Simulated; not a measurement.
# F6CdPd, PBE: a self-consistent calculation at fixed positions

Program: an electronic-structure code (development build), plane waves with its own PAW datasets. The cell is a slab in vacuum. It was generated, and needn't be a real material.

## Input

Lengths are in Å, energies in eV and positions fractional. Keys for the starting density, mixing and convergence are left out.

```yaml
crystal:
  lattice:
    - [5.062324, 0.0, 0.0]
    - [-2.331526, -5.114685, 0.0]
    - [0.0, 0.0, 20.74675143]
  atoms:
    - { symbol: F, position: [0.01591, 0.9109, 0.52905821] }
    - { symbol: F, position: [0.528656, 0.965839, 0.5902973] }
    - { symbol: F, position: [0.478324, 0.828629, 0.46057631] }
    - { symbol: F, position: [0.558307, 0.365824, 0.48993829] }
    - { symbol: F, position: [0.036932, 0.291261, 0.42382539] }
    - { symbol: F, position: [0.109206, 0.457702, 0.5629811] }
    - { symbol: Cd, position: [0.475687, 0.509881, 0.4097027] }
    - { symbol: Pd, position: [0.809756, 0.160839, 0.50421902] }
kpoints:
  mp_grid: { grid: [4, 4, 1], shift: [0.5, 0.0, 0.0] }
magnetization:
  spin_polarized: false
scf:
  occupations: { method: cold, width: 0.0101 }
  lower_state_search: "off"
hamiltonian:
  pseudopotentials: { kind: paw }
  xc: pbe
efield:
  axis: 3
  dipole_correction: true
basis:
  ecutwfc: 420
```

## Result

- Free energy: -20068.3153 eV per cell, -2508.5394 eV per atom (its zero depends on the PAW datasets)
- Energy extrapolated to zero smearing: -20068.3153 eV per cell
- Valence electrons: 80
- k-points at the start of the run: 8
- Spin: not polarised

Electrons near each atom are the smooth valence density's integral over a sphere (radii in Å: F 0.96, Cd 1.40, Pd 1.40). The spheres may overlap, only waves up to 11 Å⁻¹ are summed, and the values aren't ionic charges.

| Atom | Electrons |
|---|---|
| F 1 | 6.48 |
| F 2 | 6.41 |
| F 3 | 6.64 |
| F 4 | 6.67 |
| F 5 | 6.71 |
| F 6 | 6.46 |
| Cd 7 | 18.81 |
| Pd 8 | 16.99 |

Long-wave Fourier components of the smooth valence density, as its integral over the cell times exp(-iG·r), in electrons:

| h k l | d, Å | Re | Im |
|---|---|---|---|
| 0 0 1 | 20.747 | -73.5 | -7.56 |
| 0 0 2 | 10.373 | 56.3 | 12.4 |
| 0 0 3 | 6.916 | -33.6 | -12.8 |
| 0 0 4 | 5.187 | 12.2 | 9.01 |
| 0 1 0 | 5.115 | -6.22 | -13.8 |
| 0 1 1 | 4.966 | 2.46 | 24.8 |
| 0 1 -1 | 4.966 | 5.69 | 2.07 |
| 1 0 0 | 4.606 | -11.9 | 7.28 |
| 0 1 2 | 4.587 | 4.23 | -31.1 |
| 0 1 -2 | 4.587 | -1.08 | 6.32 |
| 1 0 1 | 4.497 | 7.92 | -0.40 |
| 1 0 -1 | 4.497 | 10.7 | -15.4 |
| 1 -1 0 | 4.466 | 1.36 | 24.0 |
| 1 -1 1 | 4.366 | 2.71 | -33.0 |

This state isn't known to be the ground state.
